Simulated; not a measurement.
# KGe3, a composed functional: a self-consistent calculation at fixed positions

Program: an electronic-structure code (development build), plane waves with its own PAW datasets. The cell is a known structure type with other elements put in, then strained and with its atoms displaced. It was generated, and needn't be a real material.

## Input

Lengths are in Å, energies in eV and positions fractional. Keys for the starting density, mixing and convergence are left out.

```yaml
crystal:
  lattice:
    - [4.571601, -0.059344, 0.027113]
    - [-0.059344, 4.450234, 0.039985]
    - [0.027113, 0.039985, 4.514181]
  atoms:
    - { symbol: K, position: [0.997265, 0.973537, 0.988123] }
    - { symbol: Ge, position: [0.993538, 0.529118, 0.493935] }
    - { symbol: Ge, position: [0.481926, 0.004033, 0.48188] }
    - { symbol: Ge, position: [0.504433, 0.457001, 0.040362] }
kpoints:
  mp_grid: { grid: [2, 3, 2], shift: [0, 0, 0] }
magnetization:
  spin_polarized: false
scf:
  occupations: { method: fermi_dirac }
hamiltonian:
  pseudopotentials: { kind: paw }
  xc: { exchange: pbe, correlation: pbe, exx: { coeff: 0.305 } }
basis:
  ecutwfc: 420
```

## Result

The hybrid ran on the mesh above. Its free energy and density were then corrected to a 4×4×4 mesh, by adding the change that a PBE run showed between the two meshes.

- Free energy: -14425.2024 eV per cell, -3606.3006 eV per atom (its zero depends on the PAW datasets)
- Valence electrons: 51
- k-points at the start of the run: 8
- Spin: not polarised

Electrons near each atom are the smooth valence density's integral over a sphere (radii in Å: K 1.40, Ge 1.40). The spheres may overlap, only waves up to 11 Å⁻¹ are summed, and the values aren't ionic charges.

| Atom | Electrons |
|---|---|
| K 1 | 8.05 |
| Ge 2 | 12.56 |
| Ge 3 | 12.56 |
| Ge 4 | 12.54 |

Long-wave Fourier components of the smooth valence density, as its integral over the cell times exp(-iG·r), in electrons:

| h k l | d, Å | Re | Im |
|---|---|---|---|
| 1 0 0 | 4.570 | -4.83 | -0.41 |
| 0 0 1 | 4.513 | -5.18 | -4.17 |
| 0 1 0 | 4.449 | -4.34 | -0.17 |
| 1 0 1 | 3.231 | -4.51 | 4.77 |
| 1 -1 0 | 3.231 | -4.80 | -7.35 |
| 0 1 1 | 3.197 | -4.84 | -1.21 |
| 1 0 -1 | 3.192 | -4.41 | -2.56 |
| 1 1 0 | 3.146 | -4.86 | 3.86 |
| 0 1 -1 | 3.140 | -3.42 | -5.25 |
| 1 -1 -1 | 2.633 | 30.7 | 0.49 |
| 1 -1 1 | 2.622 | 28.9 | -0.45 |
| 1 1 1 | 2.607 | 30.4 | 1.87 |
| 1 1 -1 | 2.556 | 29.1 | 2.79 |
| 2 0 0 | 2.285 | 27.7 | 2.13 |

This state isn't known to be the ground state.
